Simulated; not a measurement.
# B3HfCa4N6, a composed functional: a self-consistent calculation at fixed positions

Program: an electronic-structure code (development build), plane waves with its own PAW datasets. The cell is a known structure type with other elements put in, at an estimated volume, with no exact symmetry. It was generated, and needn't be a real material.

## Input

Lengths are in Å, energies in eV and positions fractional. Keys for the starting density, mixing and convergence are left out.

```yaml
crystal:
  lattice:
    - [-3.575703, 3.69618865, 3.62747852]
    - [3.59654466, -3.61823466, 3.5703662]
    - [3.5499927, 3.59252436, -3.54952454]
  atoms:
    - { symbol: B, position: [0.003501, 0.523383, 0.529613] }
    - { symbol: B, position: [0.508547, 0.013163, 0.498316] }
    - { symbol: B, position: [0.485921, 0.469138, 0.970432] }
    - { symbol: Hf, position: [0.982212, 0.976771, 0.984982] }
    - { symbol: Ca, position: [0.523962, 0.52724, 0.517966] }
    - { symbol: Ca, position: [0.485023, 0.96199, 0.993268] }
    - { symbol: Ca, position: [0.025504, 0.025799, 0.501782] }
    - { symbol: Ca, position: [0.969159, 0.490592, 0.990108] }
    - { symbol: "N", position: [0.984491, 0.354646, 0.344759] }
    - { symbol: "N", position: [0.283096, 0.969571, 0.284262] }
    - { symbol: "N", position: [0.026593, 0.705443, 0.716004] }
    - { symbol: "N", position: [0.715567, 0.000925, 0.714425] }
    - { symbol: "N", position: [0.314143, 0.322709, 0.023886] }
    - { symbol: "N", position: [0.706714, 0.708248, 0.023353] }
kpoints:
  mp_grid: { grid: [4, 4, 4], shift: [0.5, 0.0, 0.0] }
magnetization:
  spin_polarized: false
scf:
  occupations: { method: fermi_dirac, width: 0.0537 }
  lower_state_search: "off"
hamiltonian:
  pseudopotentials: { kind: paw }
  xc: { exchange: { pbe: 0.74, rpbe: 0.26 }, correlation: pbe }
basis:
  ecutwfc: 420
```

## Result

- Free energy: -25783.1714 eV per cell, -1841.6551 eV per atom (its zero depends on the PAW datasets)
- Energy extrapolated to zero smearing: -25783.1543 eV per cell
- Valence electrons: 105
- k-points at the start of the run: 32
- Spin: not polarised

Electrons near each atom are the smooth valence density's integral over a sphere (radii in Å: B 1.15, Hf 1.40, Ca 1.40, N 1.02). The spheres may overlap, only waves up to 11 Å⁻¹ are summed, and the values aren't ionic charges.

| Atom | Electrons |
|---|---|
| B 1 | 5.39 |
| B 2 | 3.35 |
| B 3 | 3.88 |
| Hf 4 | 24.53 |
| Ca 5 | 8.58 |
| Ca 6 | 8.59 |
| Ca 7 | 8.59 |
| Ca 8 | 8.61 |
| N 9 | 5.26 |
| N 10 | 5.02 |
| N 11 | 5.37 |
| N 12 | 4.99 |
| N 13 | 5.08 |
| N 14 | 5.07 |

Long-wave Fourier components of the smooth valence density, as its integral over the cell times exp(-iG·r), in electrons:

| h k l | d, Å | Re | Im |
|---|---|---|---|
| 1 0 0 | 5.177 | 23.9 | 2.94 |
| 1 -1 0 | 5.121 | 21.4 | -1.42 |
| 0 1 0 | 5.086 | 21.3 | 6.15 |
| 0 0 1 | 5.084 | 23.4 | 4.08 |
| 0 1 -1 | 5.066 | 22.8 | 3.36 |
| 1 0 -1 | 5.056 | 21.5 | 0.71 |
| 1 -1 1 | 3.644 | 7.53 | 0.76 |
| 1 1 -1 | 3.598 | 8.60 | 3.91 |
| 1 -1 -1 | 3.573 | 9.66 | -3.49 |
| 2 -1 0 | 2.985 | 3.24 | -1.00 |
| 1 0 1 | 2.976 | 4.96 | 4.36 |
| 1 1 0 | 2.964 | 6.97 | -0.16 |
| 2 0 -1 | 2.959 | 4.66 | 6.89 |
| 1 -2 1 | 2.948 | 3.70 | 1.42 |

This state isn't known to be the ground state.
